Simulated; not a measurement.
# K2Cu2Hf2S6Se, r2SCAN: a self-consistent calculation at fixed positions

Program: an electronic-structure code (development build), plane waves with its own PAW datasets. The cell is a crystal's, with a point defect. It was generated, and needn't be a real material.

## Input

Lengths are in Å, energies in eV and positions fractional. Keys for the starting density, mixing and convergence are left out.

```yaml
crystal:
  lattice:
    - [3.78768, 0.001361, 0.001408]
    - [1.891275, -7.149003, 0.018444]
    - [-0.003699, 0.02473, -9.96413]
  atoms:
    - { symbol: K, position: [0.725033, 0.502349, 0.763622] }
    - { symbol: K, position: [0.347582, 0.476797, 0.231555] }
    - { symbol: Cu, position: [0.463627, 0.103163, 0.760971], spin: 1.0 }
    - { symbol: Cu, position: [0.522435, 0.942371, 0.244504], spin: 1.0 }
    - { symbol: Hf, position: [0.994445, 0.980812, 0.990072] }
    - { symbol: Hf, position: [0.968244, 0.992433, 0.485253] }
    - { symbol: S, position: [0.093663, 0.886992, 0.753953] }
    - { symbol: S, position: [0.996688, 0.117314, 0.239416] }
    - { symbol: S, position: [0.378019, 0.251084, 0.968495] }
    - { symbol: S, position: [0.57406, 0.770898, 0.462414] }
    - { symbol: S, position: [0.613241, 0.760991, 0.053944] }
    - { symbol: S, position: [0.373685, 0.243247, 0.552493] }
    - { symbol: Se, position: [0.882953, 0.34204, 0.009908] }
kpoints:
  mp_grid: { grid: [5, 3, 2], shift: [0.5, 0.0, 0.5] }
magnetization:
  spin_polarized: true
scf:
  occupations: { method: cold, width: 0.0161 }
hamiltonian:
  pseudopotentials: { kind: paw }
  xc: r2scan
basis:
  ecutwfc: 500
```

## Result

- Free energy: -58737.3120 eV per cell, -4518.2548 eV per atom (its zero depends on the PAW datasets)
- Energy extrapolated to zero smearing: -58737.3118 eV per cell
- Valence electrons: 160
- k-points at the start of the run: 15
- Spin: collinear
- Total spin moment of the cell: about 0.4 μB

Electrons near each atom are the smooth valence density's integral over a sphere (radii in Å: K 1.40, Cu 1.40, Hf 1.40, S 1.32, Se 1.40). The spheres may overlap, only waves up to 11 Å⁻¹ are summed, and the values aren't ionic charges. The spin moments are the program's own, from other spheres that don't overlap.

| Atom | Electrons | Spin moment, μB |
|---|---|---|
| K 1 | 7.90 | 0.00 |
| K 2 | 7.87 | 0.00 |
| Cu 3 | 18.70 | 0.01 |
| Cu 4 | 18.94 | 0.00 |
| Hf 5 | 24.09 | 0.10 |
| Hf 6 | 23.83 | 0.03 |
| S 7 | 5.47 | 0.00 |
| S 8 | 5.65 | 0.00 |
| S 9 | 6.27 | 0.01 |
| S 10 | 5.48 | 0.00 |
| S 11 | 5.51 | 0.00 |
| S 12 | 5.39 | 0.00 |
| Se 13 | 16.08 | 0.01 |

Long-wave Fourier components of the smooth valence density, as its integral over the cell times exp(-iG·r), in electrons:

| h k l | d, Å | Re | Im |
|---|---|---|---|
| 0 0 1 | 9.964 | 19.4 | -1.95 |
| 0 1 0 | 7.150 | 63.9 | -14.0 |
| 0 1 -1 | 5.823 | -21.5 | -8.27 |
| 0 1 1 | 5.795 | 5.67 | -14.0 |
| 0 0 2 | 4.982 | 15.5 | 3.60 |
| 0 1 -2 | 4.097 | 13.2 | -10.5 |
| 0 1 2 | 4.078 | 11.2 | 5.48 |
| 1 0 0 | 3.662 | 7.76 | 9.57 |
| 1 1 0 | 3.661 | 10.3 | -4.44 |
| 0 2 0 | 3.575 | 47.3 | 15.4 |
| 1 1 -1 | 3.438 | 5.91 | -11.8 |
| 1 0 1 | 3.438 | 8.36 | 6.60 |
| 1 0 -1 | 3.437 | 7.53 | 4.03 |
| 1 1 1 | 3.434 | -3.48 | -13.1 |

This state isn't known to be the ground state.
